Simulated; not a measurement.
# Se4Bi8O7Pt, a composed functional: a self-consistent calculation at fixed positions

Program: an electronic-structure code (development build), plane waves with its own PAW datasets. The cell is a crystal's, with a point defect. It was generated, and needn't be a real material.

## Input

Lengths are in Å, energies in eV and positions fractional. Keys for the starting density, mixing and convergence are left out.

```yaml
crystal:
  lattice:
    - [-1.986739, 1.935456, 6.135006]
    - [7.884982, -0.010948, -0.016257]
    - [-0.010948, 7.894218, -0.05204]
  atoms:
    - { symbol: Se, position: [0.992919, 0.997724, 0.004722] }
    - { symbol: Se, position: [0.00042, 0.498348, 0.99334] }
    - { symbol: Se, position: [0.008522, 0.006909, 0.499311] }
    - { symbol: Se, position: [0.986342, 0.493119, 0.517548] }
    - { symbol: Bi, position: [0.696461, 0.164757, 0.322135] }
    - { symbol: Bi, position: [0.705738, 0.681389, 0.318308] }
    - { symbol: Bi, position: [0.720567, 0.183228, 0.819099] }
    - { symbol: Bi, position: [0.70097, 0.664308, 0.819332] }
    - { symbol: Bi, position: [0.29049, 0.312376, 0.172315] }
    - { symbol: Bi, position: [0.28944, 0.825368, 0.165308] }
    - { symbol: Bi, position: [0.285937, 0.326707, 0.678735] }
    - { symbol: Bi, position: [0.287495, 0.826685, 0.684325] }
    - { symbol: O, position: [0.001729, 0.001275, 0.255362] }
    - { symbol: O, position: [0.001767, 0.497032, 0.251612] }
    - { symbol: O, position: [0.989615, 0.993045, 0.759271] }
    - { symbol: O, position: [0.998643, 0.506886, 0.745785] }
    - { symbol: O, position: [0.991918, 0.252222, 0.999323] }
    - { symbol: O, position: [0.000162, 0.750774, 0.993954] }
    - { symbol: O, position: [0.989099, 0.245385, 0.510684] }
    - { symbol: Pt, position: [0.994259, 0.74908, 0.492872] }
kpoints:
  mp_grid: { grid: [3, 3, 3], shift: [0.0, 0.5, 0.5] }
magnetization:
  spin_polarized: false
scf:
  occupations: { method: fermi_dirac }
  lower_state_search: "off"
hamiltonian:
  pseudopotentials: { kind: paw }
  xc: { exchange: b88, correlation: pbe }
basis:
  ecutwfc: 420
```

## Result

- Free energy: -137966.8077 eV per cell, -6898.3404 eV per atom (its zero depends on the PAW datasets)
- Energy extrapolated to zero smearing: -137966.6604 eV per cell
- Valence electrons: 244
- k-points at the start of the run: 14
- Spin: not polarised

Electrons near each atom are the smooth valence density's integral over a sphere (radii in Å: Se 1.40, Bi 1.40, O 0.95, Pt 1.40). The spheres may overlap, only waves up to 11 Å⁻¹ are summed, and the values aren't ionic charges.

| Atom | Electrons |
|---|---|
| Se 1 | 15.52 |
| Se 2 | 15.52 |
| Se 3 | 16.35 |
| Se 4 | 16.45 |
| Bi 5 | 12.61 |
| Bi 6 | 12.74 |
| Bi 7 | 12.63 |
| Bi 8 | 12.73 |
| Bi 9 | 12.60 |
| Bi 10 | 12.72 |
| Bi 11 | 12.64 |
| Bi 12 | 12.72 |
| O 13 | 5.70 |
| O 14 | 5.62 |
| O 15 | 5.69 |
| O 16 | 5.78 |
| O 17 | 5.70 |
| O 18 | 5.68 |
| O 19 | 5.68 |
| Pt 20 | 18.35 |

Long-wave Fourier components of the smooth valence density, as its integral over the cell times exp(-iG·r), in electrons:

| h k l | d, Å | Re | Im |
|---|---|---|---|
| 0 0 1 | 7.545 | -9.05 | 2.61 |
| 0 1 0 | 7.499 | 0.81 | 9.40 |
| 1 0 0 | 6.144 | 86.0 | 2.02 |
| 1 -1 0 | 5.693 | 0.21 | -10.5 |
| 1 0 1 | 5.647 | -9.91 | 0.90 |
| 0 1 1 | 5.571 | 0.60 | -13.6 |
| 0 1 -1 | 5.098 | -0.95 | -2.99 |
| 1 -1 1 | 5.073 | -1.72 | 6.65 |
| 1 0 -1 | 4.197 | -8.57 | -4.47 |
| 1 1 0 | 4.163 | 0.00 | 5.56 |
| 1 -1 -1 | 4.152 | 0.14 | 12.0 |
| 1 1 1 | 4.102 | 4.40 | -6.14 |
| 0 0 2 | 3.772 | 9.27 | -2.00 |
| 1 -2 0 | 3.759 | -7.32 | -0.09 |

This state isn't known to be the ground state.
